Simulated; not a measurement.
# Zn10La5, r2SCAN: a self-consistent calculation at fixed positions

Program: an electronic-structure code (development build), plane waves with its own PAW datasets. The cell is a slab in vacuum. It was generated, and needn't be a real material.

## Input

Lengths are in Å, energies in eV and positions fractional. Keys for the starting density, mixing and convergence are left out.

```yaml
crystal:
  lattice:
    - [4.610399, 0.0, 0.0]
    - [-0.03371, 3.786, 0.0]
    - [0.0, 0.0, 27.683962]
  atoms:
    - { symbol: Zn, position: [0.387111, 0.51991, 0.0683] }
    - { symbol: Zn, position: [0.857127, 0.464211, 0.213058] }
    - { symbol: Zn, position: [0.406957, 0.440069, 0.356936] }
    - { symbol: Zn, position: [0.880474, 0.406039, 0.495848] }
    - { symbol: Zn, position: [0.401441, 0.465718, 0.64278] }
    - { symbol: Zn, position: [0.915917, 0.537791, 0.119872] }
    - { symbol: Zn, position: [0.404132, 0.551677, 0.25999] }
    - { symbol: Zn, position: [0.886914, 0.487853, 0.399443] }
    - { symbol: Zn, position: [0.394251, 0.544348, 0.547946] }
    - { symbol: Zn, position: [0.904955, 0.456362, 0.690418] }
    - { symbol: La, position: [0.948876, 0.981729, 0.02811] }
    - { symbol: La, position: [0.431101, 0.035842, 0.159964] }
    - { symbol: La, position: [0.913261, 0.983736, 0.306929] }
    - { symbol: La, position: [0.410636, 0.007925, 0.459453] }
    - { symbol: La, position: [0.90058, 0.034213, 0.597316] }
kpoints:
  mp_grid: { grid: [4, 5, 1], shift: [0.0, 0.0, 0.0] }
magnetization:
  spin_polarized: false
scf:
  occupations: { method: gaussian, width: 0.1568 }
  lower_state_search: "off"
hamiltonian:
  pseudopotentials: { kind: paw }
  xc: r2scan
basis:
  ecutwfc: 500
```

## Result

- Free energy: -64581.9791 eV per cell, -4305.4653 eV per atom (its zero depends on the PAW datasets)
- Energy extrapolated to zero smearing: -64581.8862 eV per cell
- Valence electrons: 175
- k-points at the start of the run: 11
- Spin: not polarised

Electrons near each atom are the smooth valence density's integral over a sphere (radii in Å: Zn 1.40, La 1.40). The spheres may overlap, only waves up to 11 Å⁻¹ are summed, and the values aren't ionic charges.

| Atom | Electrons |
|---|---|
| Zn 1 | 11.31 |
| Zn 2 | 11.34 |
| Zn 3 | 11.29 |
| Zn 4 | 11.34 |
| Zn 5 | 11.20 |
| Zn 6 | 11.37 |
| Zn 7 | 11.29 |
| Zn 8 | 11.28 |
| Zn 9 | 11.29 |
| Zn 10 | 11.00 |
| La 11 | 8.18 |
| La 12 | 8.20 |
| La 13 | 8.21 |
| La 14 | 8.20 |
| La 15 | 8.21 |

Long-wave Fourier components of the smooth valence density, as its integral over the cell times exp(-iG·r), in electrons:

| h k l | d, Å | Re | Im |
|---|---|---|---|
| 0 0 1 | 27.684 | -37.4 | -47.2 |
| 0 0 2 | 13.842 | 7.47 | -38.2 |
| 0 0 3 | 9.228 | 9.57 | -6.44 |
| 0 0 4 | 6.921 | -8.31 | -4.11 |
| 0 0 5 | 5.537 | -8.88 | -14.7 |
| 0 0 6 | 4.614 | 4.85 | -12.5 |
| 1 0 0 | 4.610 | 3.37 | 5.24 |
| 1 0 1 | 4.548 | 6.40 | 1.53 |
| 1 0 -1 | 4.548 | 2.80 | -5.13 |
| 1 0 2 | 4.374 | -0.95 | -5.68 |
| 1 0 -2 | 4.374 | 0.86 | -3.10 |
| 1 0 3 | 4.124 | 4.29 | -17.9 |
| 1 0 -3 | 4.124 | -4.78 | 4.39 |
| 0 0 7 | 3.955 | -13.0 | 13.7 |

This state isn't known to be the ground state.
